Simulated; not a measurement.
# PbGeBr4Li2Hg, r2SCAN: a self-consistent calculation at fixed positions

Program: an electronic-structure code (development build), plane waves with its own PAW datasets. The cell is a crystal's, with a point defect. It was generated, and needn't be a real material.

## Input

Lengths are in Å, energies in eV and positions fractional. Keys for the starting density, mixing and convergence are left out.

```yaml
crystal:
  lattice:
    - [-3.56205, 3.584492, 4.283878]
    - [3.569445, -3.530103, 4.24438]
    - [3.611677, 3.579729, -4.238165]
  atoms:
    - { symbol: Pb, position: [0.020791, 0.038311, 0.028663] }
    - { symbol: Ge, position: [0.460799, 0.475157, 0.942786] }
    - { symbol: Br, position: [0.403041, 0.419922, 0.531921] }
    - { symbol: Br, position: [0.555078, 0.161272, 0.977432] }
    - { symbol: Br, position: [0.841894, 0.848867, 0.40434] }
    - { symbol: Br, position: [0.14072, 0.556652, 0.005766] }
    - { symbol: Li, position: [0.789768, 0.271851, 0.560676] }
    - { symbol: Li, position: [0.19758, 0.709194, 0.486704] }
    - { symbol: Hg, position: [0.119074, 0.199432, 0.498691] }
kpoints:
  mp_grid: { grid: [3, 4, 4], shift: [0.0, 0.5, 0.0] }
magnetization:
  spin_polarized: false
scf:
  occupations: { method: methfessel_paxton, width: 0.0153 }
  lower_state_search: "off"
hamiltonian:
  pseudopotentials: { kind: paw }
  xc: r2scan
total_charge: 2
basis:
  ecutwfc: 500
```

## Result

- Free energy: -41644.8343 eV per cell, -4627.2038 eV per atom (its zero depends on the PAW datasets)
- Energy extrapolated to zero smearing: -41644.8344 eV per cell
- Valence electrons: 80
- k-points at the start of the run: 24
- Spin: not polarised

Electrons near each atom are the smooth valence density's integral over a sphere (radii in Å: Pb 1.40, Ge 1.40, Br 1.40, Li 1.40, Hg 1.40). The spheres may overlap, only waves up to 11 Å⁻¹ are summed, and the values aren't ionic charges.

| Atom | Electrons |
|---|---|
| Pb 1 | 11.88 |
| Ge 2 | 13.13 |
| Br 3 | 6.85 |
| Br 4 | 6.09 |
| Br 5 | 6.19 |
| Br 6 | 6.11 |
| Li 7 | 2.59 |
| Li 8 | 2.43 |
| Hg 9 | 19.38 |

Long-wave Fourier components of the smooth valence density, as its integral over the cell times exp(-iG·r), in electrons:

| h k l | d, Å | Re | Im |
|---|---|---|---|
| 1 0 0 | 5.520 | 10.1 | -16.8 |
| 0 1 0 | 5.497 | -0.46 | -21.7 |
| 1 0 -1 | 5.488 | -16.2 | 13.8 |
| 0 1 -1 | 5.451 | -10.1 | 16.3 |
| 0 0 1 | 5.107 | 1.96 | 1.45 |
| 1 -1 0 | 5.037 | 34.2 | 10.6 |
| 1 1 -1 | 4.264 | 19.3 | 11.7 |
| 1 -1 -1 | 3.590 | -3.47 | -5.90 |
| 1 -1 1 | 3.582 | -2.90 | -6.24 |
| 1 1 0 | 3.290 | 13.1 | 1.57 |
| 2 0 -1 | 3.267 | 21.1 | 2.49 |
| 1 1 -2 | 3.257 | 16.8 | -2.10 |
| 0 2 -1 | 3.242 | 30.7 | -5.15 |
| 1 0 1 | 3.027 | -10.1 | -2.61 |

This state isn't known to be the ground state.
